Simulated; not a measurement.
# Li2Sn2, r2SCAN: a self-consistent calculation at fixed positions

Program: an electronic-structure code (development build), plane waves with its own PAW datasets. The cell is a known structure type with other elements put in, at an estimated volume. It was generated, and needn't be a real material.

## Input

Lengths are in Å, energies in eV and positions fractional. Keys for the starting density, mixing and convergence are left out.

```yaml
crystal:
  lattice:
    - [0.0, 3.339925, 3.339925]
    - [3.339925, 0.0, 3.339925]
    - [3.339925, 3.339925, 0.0]
  atoms:
    - { symbol: Li, position: [0.5, 0.5, 0.5] }
    - { symbol: Li, position: [0.75, 0.75, 0.75] }
    - { symbol: Sn, position: [0.0, 0.0, 0.0] }
    - { symbol: Sn, position: [0.25, 0.25, 0.25] }
kpoints:
  mp_grid: { grid: [5, 5, 5], shift: [0.0, 0.0, 0.0] }
magnetization:
  spin_polarized: false
scf:
  occupations: { method: tetrahedron }
  lower_state_search: "off"
hamiltonian:
  pseudopotentials: { kind: paw }
  xc: r2scan
basis:
  ecutwfc: 500
```

## Result

- Free energy: -12487.7159 eV per cell, -3121.9290 eV per atom (its zero depends on the PAW datasets)
- Valence electrons: 34
- k-points at the start of the run: 10
- Spin: not polarised

Electrons near each atom are the smooth valence density's integral over a sphere (radii in Å: Li 1.40, Sn 1.40). The spheres may overlap, only waves up to 11 Å⁻¹ are summed, and the values aren't ionic charges.

| Atom | Electrons |
|---|---|
| Li 1 | 2.70 |
| Li 2 | 2.70 |
| Sn 3 | 12.38 |
| Sn 4 | 12.38 |

Long-wave Fourier components of the smooth valence density, as the integral over the cell of the density times exp(-iG·r), in electrons:

| h k l | d, Å | Re | Im |
|---|---|---|---|
| 0 0 1 | 3.857 | 7.74 | -7.74 |
| 0 1 0 | 3.857 | 7.74 | -7.74 |
| 1 0 0 | 3.857 | 7.74 | -7.74 |
| 1 1 1 | 3.857 | 7.74 | 7.74 |
| 0 1 -1 | 2.362 | 16.0 | 0.00 |
| 1 0 -1 | 2.362 | 16.0 | 0.00 |
| 1 1 2 | 2.362 | 16.0 | 0.00 |
| 1 2 1 | 2.362 | 16.0 | 0.00 |
| 1 -1 0 | 2.362 | 16.0 | 0.00 |
| 2 1 1 | 2.362 | 16.0 | 0.00 |
| 0 1 2 | 2.014 | 3.75 | 3.75 |
| 0 2 1 | 2.014 | 3.75 | 3.75 |
| 1 0 2 | 2.014 | 3.75 | 3.75 |
| 1 1 -1 | 2.014 | 3.75 | -3.75 |

This state isn't known to be the ground state.
